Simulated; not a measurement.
# SeSn2, a composed functional: a self-consistent calculation at fixed positions

Program: an electronic-structure code (development build), plane waves with its own PAW datasets. The cell is a known structure type with other elements put in, at an estimated volume. It was generated, and needn't be a real material.

## Input

Lengths are in Å, energies in eV and positions fractional. Keys for the starting density, mixing and convergence are left out.

```yaml
crystal:
  lattice:
    - [0.0, 3.519199, 3.519199]
    - [3.519199, 0.0, 3.519199]
    - [3.519199, 3.519199, 0.0]
  atoms:
    - { symbol: Se, position: [0.0, 0.0, 0.0] }
    - { symbol: Sn, position: [0.25, 0.25, 0.25] }
    - { symbol: Sn, position: [0.75, 0.75, 0.75] }
kpoints:
  mp_grid: { grid: [5, 5, 5], shift: [0.0, 0.0, 0.0] }
magnetization:
  spin_polarized: false
scf:
  occupations: { method: fermi_dirac, width: 0.0347 }
  lower_state_search: "off"
hamiltonian:
  pseudopotentials: { kind: paw }
  xc:
    exchange: { pbe: { weight: 1.0, kappa: 0.887, mu: 0.1663 } }
    correlation: pbesol
basis:
  ecutwfc: 420
```

## Result

- Free energy: -17425.5926 eV per cell, -5808.5309 eV per atom (its zero depends on the PAW datasets)
- Energy extrapolated to zero smearing: -17425.5881 eV per cell
- Valence electrons: 44
- k-points at the start of the run: 10
- Spin: not polarised

Electrons near each atom are the smooth valence density's integral over a sphere (radii in Å: Se 1.40, Sn 1.40). The spheres may overlap, only waves up to 11 Å⁻¹ are summed, and the values aren't ionic charges.

| Atom | Electrons |
|---|---|
| Se 1 | 14.87 |
| Sn 2 | 12.05 |
| Sn 3 | 12.05 |

Long-wave Fourier components of the smooth valence density, as its integral over the cell times exp(-iG·r), in electrons:

| h k l | d, Å | Re | Im |
|---|---|---|---|
| 0 0 1 | 4.064 | 12.7 | 0.00 |
| 0 1 0 | 4.064 | 12.7 | 0.00 |
| 1 0 0 | 4.064 | 12.7 | 0.00 |
| 1 1 1 | 4.064 | 12.7 | 0.00 |
| 0 1 1 | 3.519 | -6.43 | 0.00 |
| 1 0 1 | 3.519 | -6.43 | 0.00 |
| 1 1 0 | 3.519 | -6.43 | 0.00 |
| 0 1 -1 | 2.488 | 23.0 | 0.00 |
| 1 0 -1 | 2.488 | 23.0 | 0.00 |
| 1 1 2 | 2.488 | 23.0 | 0.00 |
| 1 2 1 | 2.488 | 23.0 | 0.00 |
| 1 -1 0 | 2.488 | 23.0 | 0.00 |
| 2 1 1 | 2.488 | 23.0 | 0.00 |
| 0 1 2 | 2.122 | 8.17 | 0.00 |

This state isn't known to be the ground state.
